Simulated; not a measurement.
# IrCd2Na3O6, PBE: a self-consistent calculation at fixed positions

Program: an electronic-structure code (development build), plane waves with its own PAW datasets. The cell is disordered. It was generated, and needn't be a real material.

## Input

Lengths are in Å, energies in eV and positions fractional. Keys for the starting density, mixing and convergence are left out.

```yaml
crystal:
  lattice:
    - [4.974874, 0.939577, 0.357451]
    - [0.407488, 6.35489, 0.460563]
    - [0.413102, 0.112209, 5.1028]
  atoms:
    - { symbol: Ir, position: [0.497925, 0.4756, 0.775078] }
    - { symbol: Cd, position: [0.82048, 0.649586, 0.409927] }
    - { symbol: Cd, position: [0.290014, 0.778132, 0.352308] }
    - { symbol: Na, position: [0.88424, 0.139149, 0.52978] }
    - { symbol: Na, position: [0.975738, 0.73766, 0.876433] }
    - { symbol: Na, position: [0.346366, 0.333603, 0.304903] }
    - { symbol: O, position: [0.901664, 0.336226, 0.897737] }
    - { symbol: O, position: [0.60383, 0.936251, 0.144414] }
    - { symbol: O, position: [0.501036, 0.774192, 0.944093] }
    - { symbol: O, position: [0.205859, 0.981534, 0.988045] }
    - { symbol: O, position: [0.522194, 0.985773, 0.487809] }
    - { symbol: O, position: [0.659849, 0.1612, 0.963833] }
kpoints:
  mp_grid: { grid: [4, 3, 4], shift: [0.5, 0.0, 0.0] }
magnetization:
  spin_polarized: false
scf:
  occupations: { method: fermi_dirac }
  lower_state_search: "off"
hamiltonian:
  pseudopotentials: { kind: paw }
  xc: pbe
basis:
  ecutwfc: 420
```

## Result

- Free energy: -36289.5031 eV per cell, -3024.1253 eV per atom (its zero depends on the PAW datasets)
- Energy extrapolated to zero smearing: -36289.4337 eV per cell
- Valence electrons: 120
- k-points at the start of the run: 24
- Spin: not polarised

Electrons near each atom are the smooth valence density's integral over a sphere (radii in Å: Ir 1.40, Cd 1.40, Na 1.40, O 0.95). The spheres may overlap, only waves up to 11 Å⁻¹ are summed, and the values aren't ionic charges.

| Atom | Electrons |
|---|---|
| Ir 1 | 15.86 |
| Cd 2 | 18.93 |
| Cd 3 | 19.11 |
| Na 4 | 8.42 |
| Na 5 | 8.57 |
| Na 6 | 8.47 |
| O 7 | 5.39 |
| O 8 | 5.52 |
| O 9 | 5.51 |
| O 10 | 5.41 |
| O 11 | 5.50 |
| O 12 | 5.46 |

Long-wave Fourier components of the smooth valence density, as its integral over the cell times exp(-iG·r), in electrons:

| h k l | d, Å | Re | Im |
|---|---|---|---|
| 0 1 0 | 6.166 | -4.38 | 23.9 |
| 0 0 1 | 5.050 | -9.38 | -7.27 |
| 1 0 0 | 4.868 | -13.4 | 5.04 |
| 1 1 0 | 4.366 | 7.79 | -3.37 |
| 0 1 1 | 4.034 | 19.0 | -18.8 |
| 0 1 -1 | 3.792 | -9.47 | 0.54 |
| 1 0 1 | 3.765 | -15.1 | -0.77 |
| 1 1 1 | 3.609 | 2.44 | 17.8 |
| 1 -1 0 | 3.439 | -5.13 | -7.03 |
| 1 0 -1 | 3.292 | 7.47 | -3.70 |
| 0 2 0 | 3.083 | -14.8 | -0.99 |
| 1 1 -1 | 3.063 | 5.34 | -12.1 |
| 1 2 0 | 2.945 | 9.58 | -12.6 |
| 1 -1 1 | 2.924 | -2.17 | 9.70 |

This state isn't known to be the ground state.
